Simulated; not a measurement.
# YSn3, LDA with spin-orbit coupling: a self-consistent calculation at fixed positions

Program: an electronic-structure code (development build), plane waves with its own PAW datasets. The cell is a known structure type with other elements put in, then strained and with its atoms displaced. It was generated, and needn't be a real material.

## Input

Lengths are in Å, energies in eV and positions fractional. Keys for the starting density, mixing and convergence are left out.

```yaml
crystal:
  lattice:
    - [4.605321, -0.04814, 0.006513]
    - [-0.04814, 4.63739, 0.050614]
    - [0.006513, 0.050614, 4.709078]
  atoms:
    - { symbol: "Y", position: [0.942762, 0.91615, 0.990584] }
    - { symbol: Sn, position: [0.983716, 0.489619, 0.403781] }
    - { symbol: Sn, position: [0.410323, 0.911781, 0.492487] }
    - { symbol: Sn, position: [0.498528, 0.575208, 0.036359] }
kpoints:
  mp_grid: { grid: [4, 4, 4], shift: [0.0, 0.0, 0.5] }
magnetization:
  noncollinear: true
  spin_orbit: true
scf:
  occupations: { method: fermi_dirac }
hamiltonian:
  pseudopotentials: { kind: paw_fr }
  xc: lda
basis:
  ecutwfc: 420
```

## Result

- Free energy: -21390.6015 eV per cell, -5347.6504 eV per atom (its zero depends on the PAW datasets)
- Energy extrapolated to zero smearing: -21390.5565 eV per cell
- Valence electrons: 53
- k-points at the start of the run: 32
- Spin: spinor wavefunctions, with every site's spin moment under 0.01 μB

Electrons near each atom are the smooth valence density's integral over a sphere (radii in Å: Y 1.40, Sn 1.40). The spheres may overlap, only waves up to 11 Å⁻¹ are summed, and the values aren't ionic charges.

| Atom | Electrons |
|---|---|
| Y 1 | 9.13 |
| Sn 2 | 12.44 |
| Sn 3 | 12.42 |
| Sn 4 | 12.57 |

Long-wave Fourier components of the smooth valence density, as its integral over the cell times exp(-iG·r), in electrons:

| h k l | d, Å | Re | Im |
|---|---|---|---|
| 0 0 1 | 4.708 | -1.49 | -8.74 |
| 0 1 0 | 4.636 | -4.62 | 13.8 |
| 1 0 0 | 4.605 | -2.03 | -2.05 |
| 0 1 1 | 3.340 | -2.29 | 9.57 |
| 1 -1 0 | 3.302 | -4.09 | 2.65 |
| 1 0 1 | 3.297 | -2.81 | 3.56 |
| 1 0 -1 | 3.287 | -3.14 | 8.27 |
| 0 1 -1 | 3.268 | -3.62 | -3.89 |
| 1 1 0 | 3.233 | -1.13 | -8.72 |
| 1 -1 -1 | 2.720 | 24.0 | -0.49 |
| 1 1 1 | 2.687 | 16.4 | 10.9 |
| 1 -1 1 | 2.687 | 24.9 | 6.13 |
| 1 1 -1 | 2.644 | 20.0 | 4.85 |
| 0 0 2 | 2.354 | 18.1 | 4.13 |

This state isn't known to be the ground state.
